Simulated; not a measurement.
# ONH, a composed functional: a self-consistent calculation at fixed positions

Program: an electronic-structure code (development build), plane waves with its own PAW datasets. The system is an isolated atom, molecule or cluster in a periodic box.

## Input

Lengths are in Å, energies in eV and positions fractional. Keys for the starting density, mixing and convergence are left out.

```yaml
crystal:
  lattice:
    - [8.360149, 0.0, 0.0]
    - [0.0, 8.048079, 0.0]
    - [0.0, 0.0, 8.960573]
  atoms:
    - { symbol: O, position: [0.559031963, 0.504287639, 0.411419959] }
    - { symbol: "N", position: [0.504222406, 0.458066911, 0.523423454] }
    - { symbol: H, position: [0.440968037, 0.541933089, 0.588580041] }
kpoints:
  mp_grid: { grid: [1, 1, 1], shift: [0.0, 0.0, 0.0] }
magnetization:
  spin_polarized: false
scf:
  occupations: { method: fixed }
  lower_state_search: "off"
hamiltonian:
  pseudopotentials: { kind: paw }
  xc: { exchange: r2scan, correlation: pbesol }
basis:
  ecutwfc: 500
```

## Result

- Free energy: -967.8966 eV per cell, -322.6322 eV per atom (its zero depends on the PAW datasets)
- Valence electrons: 12
- k-points at the start of the run: 1
- Spin: not polarised

Electrons near each atom are the smooth valence density's integral over a sphere (radii in Å: O 0.95, N 1.02, H 0.66). The spheres may overlap, only waves up to 11 Å⁻¹ are summed, and the values aren't ionic charges.

| Atom | Electrons |
|---|---|
| O 1 | 6.07 |
| N 2 | 5.81 |
| H 3 | 0.96 |

Long-wave Fourier components of the smooth valence density, as its integral over the cell times exp(-iG·r), in electrons:

| h k l | d, Å | Re | Im |
|---|---|---|---|
| 0 0 1 | 8.961 | -10.4 | -1.97 |
| 1 0 0 | 8.360 | -11.0 | 1.98 |
| 0 1 0 | 8.048 | -11.1 | -0.95 |
| 1 0 1 | 6.113 | 10.7 | 0.09 |
| 1 0 -1 | 6.113 | 8.27 | -3.32 |
| 0 1 1 | 5.987 | 9.78 | 2.86 |
| 0 1 -1 | 5.987 | 9.36 | -1.00 |
| 1 1 0 | 5.798 | 10.2 | -0.97 |
| 1 -1 0 | 5.798 | 10.0 | -2.78 |
| 1 1 1 | 4.868 | -10.2 | -0.97 |
| 1 1 -1 | 4.868 | -7.45 | 2.25 |
| 1 -1 1 | 4.868 | -9.67 | 0.68 |
| 1 -1 -1 | 4.868 | -7.74 | 4.17 |
| 0 0 2 | 4.480 | 6.49 | 2.80 |

This state isn't known to be the ground state.
